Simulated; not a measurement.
# Sb7, PBE: a self-consistent calculation at fixed positions

Program: an electronic-structure code (development build), plane waves with its own PAW datasets. The cell is a known structure type with other elements put in, then strained and with its atoms displaced. It was generated, and needn't be a real material.

## Input

Lengths are in Å, energies in eV and positions fractional. Keys for the starting density, mixing and convergence are left out.

```yaml
crystal:
  lattice:
    - [2.083502, 3.639644, -0.012673]
    - [-2.065402, 3.629194, -0.022975]
    - [0.026395, -2.487734, 13.08802]
  atoms:
    - { symbol: Sb, position: [0.182921, 0.160038, 0.441798] }
    - { symbol: Sb, position: [0.846994, 0.845713, 0.580238] }
    - { symbol: Sb, position: [0.214083, 0.444285, 0.868406] }
    - { symbol: Sb, position: [0.67488, 0.685267, 0.126636] }
    - { symbol: Sb, position: [0.033786, 0.024068, 0.000491] }
    - { symbol: Sb, position: [0.483857, 0.415381, 0.294775] }
    - { symbol: Sb, position: [0.592998, 0.581605, 0.731049] }
kpoints:
  mp_grid: { grid: [5, 5, 2], shift: [0.5, 0.5, 0.0] }
magnetization:
  spin_polarized: false
scf:
  occupations: { method: fermi_dirac }
  lower_state_search: "off"
hamiltonian:
  pseudopotentials: { kind: paw }
  xc: pbe
basis:
  ecutwfc: 420
```

## Result

- Free energy: -45389.5128 eV per cell, -6484.2161 eV per atom (its zero depends on the PAW datasets)
- Energy extrapolated to zero smearing: -45389.4629 eV per cell
- Valence electrons: 105
- k-points at the start of the run: 26
- Spin: not polarised

Electrons near each atom are the smooth valence density's integral over a sphere (radii in Å: Sb 1.40). The spheres may overlap, only waves up to 11 Å⁻¹ are summed, and the values aren't ionic charges.

| Atom | Electrons |
|---|---|
| Sb 1 | 13.06 |
| Sb 2 | 13.06 |
| Sb 3 | 13.22 |
| Sb 4 | 13.10 |
| Sb 5 | 13.27 |
| Sb 6 | 12.99 |
| Sb 7 | 13.10 |

Long-wave Fourier components of the smooth valence density, as its integral over the cell times exp(-iG·r), in electrons:

| h k l | d, Å | Re | Im |
|---|---|---|---|
| 0 0 1 | 13.075 | 2.47 | 2.54 |
| 0 0 2 | 6.538 | 4.64 | 1.44 |
| 0 0 3 | 4.359 | 0.74 | -2.75 |
| 1 1 -1 | 3.622 | 11.5 | -1.84 |
| 1 0 0 | 3.596 | -1.00 | 0.63 |
| 0 1 0 | 3.577 | -9.80 | 3.91 |
| 1 1 0 | 3.567 | 1.11 | -4.85 |
| 1 0 -1 | 3.552 | 3.18 | -8.96 |
| 0 1 -1 | 3.542 | 1.88 | 7.75 |
| 1 1 -2 | 3.419 | 0.54 | -4.92 |
| 1 0 1 | 3.388 | 2.82 | 5.73 |
| 0 1 1 | 3.366 | -12.9 | 0.40 |
| 1 1 1 | 3.285 | 1.89 | -6.31 |
| 1 0 -2 | 3.281 | -1.12 | -9.16 |

This state isn't known to be the ground state.
